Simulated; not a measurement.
# Cs2AgAuBr6, r2SCAN: a self-consistent calculation at fixed positions

Program: an electronic-structure code (development build), plane waves with its own PAW datasets. The cell is a known structure type with other elements put in, then strained and with its atoms displaced. It was generated, and needn't be a real material.

## Input

Lengths are in Å, energies in eV and positions fractional. Keys for the starting density, mixing and convergence are left out.

```yaml
crystal:
  lattice:
    - [0.001569, 5.486827, 5.479968]
    - [5.499369, -0.005281, 5.486817]
    - [5.461277, 5.455585, 0.032811]
  atoms:
    - { symbol: Cs, position: [0.224969, 0.27403, 0.239142] }
    - { symbol: Cs, position: [0.758075, 0.821517, 0.755545] }
    - { symbol: Ag, position: [0.459799, 0.491572, 0.517709] }
    - { symbol: Au, position: [0.00883, 0.00832, 0.962186] }
    - { symbol: Br, position: [0.794206, 0.215666, 0.214812] }
    - { symbol: Br, position: [0.257592, 0.766123, 0.214531] }
    - { symbol: Br, position: [0.174305, 0.763928, 0.803834] }
    - { symbol: Br, position: [0.775606, 0.204874, 0.792068] }
    - { symbol: Br, position: [0.257725, 0.261397, 0.71758] }
    - { symbol: Br, position: [0.745198, 0.772241, 0.267167] }
kpoints:
  mp_grid: { grid: [3, 3, 3], shift: [0.5, 0.0, 0.5] }
magnetization:
  spin_polarized: false
scf:
  occupations: { method: fermi_dirac, width: 0.0442 }
  lower_state_search: "off"
hamiltonian:
  pseudopotentials: { kind: paw }
  xc: r2scan
basis:
  ecutwfc: 500
```

## Result

- Free energy: -48904.5833 eV per cell, -4890.4583 eV per atom (its zero depends on the PAW datasets)
- Energy extrapolated to zero smearing: -48904.5824 eV per cell
- Valence electrons: 98
- k-points at the start of the run: 14
- Spin: not polarised

Electrons near each atom are the smooth valence density's integral over a sphere (radii in Å: Cs 1.40, Ag 1.40, Au 1.40, Br 1.40). The spheres may overlap, only waves up to 11 Å⁻¹ are summed, and the values aren't ionic charges.

| Atom | Electrons |
|---|---|
| Cs 1 | 6.68 |
| Cs 2 | 6.71 |
| Ag 3 | 17.94 |
| Au 4 | 18.17 |
| Br 5 | 6.10 |
| Br 6 | 6.07 |
| Br 7 | 6.33 |
| Br 8 | 6.36 |
| Br 9 | 6.21 |
| Br 10 | 6.09 |

Long-wave Fourier components of the smooth valence density, as its integral over the cell times exp(-iG·r), in electrons:

| h k l | d, Å | Re | Im |
|---|---|---|---|
| 0 1 0 | 6.339 | 5.92 | -1.99 |
| 1 1 1 | 6.331 | -0.47 | -0.36 |
| 1 0 0 | 6.329 | 5.97 | -4.68 |
| 0 0 1 | 6.281 | 4.11 | 5.35 |
| 0 1 1 | 5.479 | 32.3 | 5.46 |
| 1 0 1 | 5.474 | 31.3 | 6.52 |
| 1 1 0 | 5.467 | 30.3 | 8.95 |
| 1 -1 0 | 3.885 | 29.9 | 8.11 |
| 1 2 1 | 3.884 | 27.0 | 1.12 |
| 2 1 1 | 3.877 | 26.3 | 9.27 |
| 1 1 2 | 3.860 | 28.0 | 4.32 |
| 0 1 -1 | 3.859 | 28.5 | -2.94 |
| 1 0 -1 | 3.856 | 29.2 | 0.30 |
| 0 2 1 | 3.314 | -4.40 | 2.74 |

This state isn't known to be the ground state.
